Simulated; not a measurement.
# Hg3Sr3O6, r2SCAN: a self-consistent calculation at fixed positions

Program: an electronic-structure code (development build), plane waves with its own PAW datasets. The cell is strained, with displaced atoms. It was generated, and needn't be a real material.

## Input

Lengths are in Å, energies in eV and positions fractional. Keys for the starting density, mixing and convergence are left out.

```yaml
crystal:
  lattice:
    - [3.753155, 0.016823, -0.013432]
    - [-1.862008, 3.27219, 0.040541]
    - [-0.066548, 0.193503, 18.256892]
  atoms:
    - { symbol: Hg, position: [0.366069, 0.983279, 0.668439] }
    - { symbol: Hg, position: [0.005784, 0.420319, 0.339815] }
    - { symbol: Hg, position: [0.688526, 0.619823, 0.998205] }
    - { symbol: Sr, position: [0.341019, 0.964712, 0.169766] }
    - { symbol: Sr, position: [0.041653, 0.372096, 0.845805] }
    - { symbol: Sr, position: [0.622976, 0.671037, 0.504824] }
    - { symbol: O, position: [0.596196, 0.614722, 0.109137] }
    - { symbol: O, position: [0.397945, 0.994445, 0.77355] }
    - { symbol: O, position: [0.016713, 0.411571, 0.435912] }
    - { symbol: O, position: [0.617278, 0.631252, 0.888335] }
    - { symbol: O, position: [0.950765, 0.307297, 0.231327] }
    - { symbol: O, position: [0.364406, 0.021058, 0.561011] }
kpoints:
  mp_grid: { grid: [6, 6, 1], shift: [0.5, 0.5, 0.5] }
magnetization:
  spin_polarized: false
scf:
  occupations: { method: fermi_dirac }
  lower_state_search: "off"
hamiltonian:
  pseudopotentials: { kind: paw }
  xc: r2scan
basis:
  ecutwfc: 500
```

## Result

- Free energy: -55564.1235 eV per cell, -4630.3436 eV per atom (its zero depends on the PAW datasets)
- Energy extrapolated to zero smearing: -55564.1234 eV per cell
- Valence electrons: 126
- k-points at the start of the run: 18
- Spin: not polarised

Electrons near each atom are the smooth valence density's integral over a sphere (radii in Å: Hg 1.40, Sr 1.40, O 0.95). The spheres may overlap, only waves up to 11 Å⁻¹ are summed, and the values aren't ionic charges.

| Atom | Electrons |
|---|---|
| Hg 1 | 18.92 |
| Hg 2 | 19.21 |
| Hg 3 | 18.71 |
| Sr 4 | 8.23 |
| Sr 5 | 8.36 |
| Sr 6 | 8.23 |
| O 7 | 5.64 |
| O 8 | 5.69 |
| O 9 | 5.87 |
| O 10 | 5.74 |
| O 11 | 5.69 |
| O 12 | 5.73 |

Long-wave Fourier components of the smooth valence density, as the integral over the cell of the density times exp(-iG·r), in electrons:

| h k l | d, Å | Re | Im |
|---|---|---|---|
| 0 0 1 | 18.254 | -0.31 | 0.47 |
| 0 0 2 | 9.127 | 0.93 | 2.11 |
| 0 0 3 | 6.085 | 14.2 | 0.84 |
| 0 0 4 | 4.563 | -3.48 | 2.33 |
| 0 0 5 | 3.651 | 0.87 | 1.55 |
| 0 1 0 | 3.280 | -12.2 | 5.27 |
| 1 0 0 | 3.270 | -7.18 | 0.31 |
| 1 -1 0 | 3.245 | -14.2 | -4.32 |
| 0 1 1 | 3.240 | -20.8 | 36.8 |
| 1 0 1 | 3.221 | 0.47 | -4.58 |
| 1 0 -1 | 3.217 | -20.0 | 42.5 |
| 0 1 -1 | 3.216 | -4.05 | -10.4 |
| 1 -1 -1 | 3.204 | 11.3 | -5.78 |
| 1 -1 1 | 3.186 | 42.4 | -1.57 |

This state isn't known to be the ground state.
